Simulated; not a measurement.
# NaSe2As, a composed functional: a self-consistent calculation at fixed positions

Program: an electronic-structure code (development build), plane waves with its own PAW datasets. The cell is a known structure type with other elements put in, at an estimated volume. It was generated, and needn't be a real material.

## Input

Lengths are in Å, energies in eV and positions fractional. Keys for the starting density, mixing and convergence are left out.

```yaml
crystal:
  lattice:
    - [3.946587, 0.0, 0.0]
    - [-1.973294, 3.417852, 0.0]
    - [-1.973294, 1.139284, 6.918779]
  atoms:
    - { symbol: Na, position: [0.5, 0.5, 0.5] }
    - { symbol: Se, position: [0.26, 0.74, 0.78] }
    - { symbol: Se, position: [0.74, 0.26, 0.22] }
    - { symbol: As, position: [0.0, 0.0, 0.0] }
kpoints:
  mp_grid: { grid: [5, 5, 3], shift: [0.0, 0.0, 0.5] }
magnetization:
  spin_polarized: false
scf:
  occupations: { method: fermi_dirac }
  lower_state_search: "off"
hamiltonian:
  pseudopotentials: { kind: paw }
  xc: { exchange: { rpbe: 0.26, b88: 0.74 }, correlation: pbesol }
basis:
  ecutwfc: 420
```

## Result

- Free energy: -17334.8406 eV per cell, -4333.7102 eV per atom (its zero depends on the PAW datasets)
- Energy extrapolated to zero smearing: -17334.8393 eV per cell
- Valence electrons: 56
- k-points at the start of the run: 24
- Spin: not polarised

Electrons near each atom are the smooth valence density's integral over a sphere (radii in Å: Na 1.40, Se 1.40, As 1.40). The spheres may overlap, only waves up to 11 Å⁻¹ are summed, and the values aren't ionic charges.

| Atom | Electrons |
|---|---|
| Na 1 | 8.24 |
| Se 2 | 14.98 |
| Se 3 | 14.98 |
| As 4 | 13.67 |

Long-wave Fourier components of the smooth valence density, as the integral over the cell of the density times exp(-iG·r), in electrons:

| h k l | d, Å | Re | Im |
|---|---|---|---|
| 0 0 1 | 6.919 | 10.9 | 0.00 |
| 0 0 2 | 3.459 | -4.32 | 0.00 |
| 0 1 0 | 3.372 | 2.25 | 0.00 |
| 1 0 0 | 3.372 | 2.25 | 0.00 |
| 1 -1 -1 | 3.372 | 2.25 | 0.00 |
| 0 1 1 | 3.246 | -5.46 | 0.00 |
| 1 0 -1 | 3.246 | -5.46 | 0.00 |
| 1 -1 0 | 3.246 | -5.46 | 0.00 |
| 0 1 -1 | 2.854 | 36.5 | 0.00 |
| 1 0 1 | 2.854 | 36.5 | 0.00 |
| 1 -1 -2 | 2.854 | 36.5 | 0.00 |
| 0 1 2 | 2.639 | -3.31 | 0.00 |
| 1 0 -2 | 2.639 | -3.31 | 0.00 |
| 1 -1 1 | 2.639 | -3.31 | 0.00 |

This state isn't known to be the ground state.
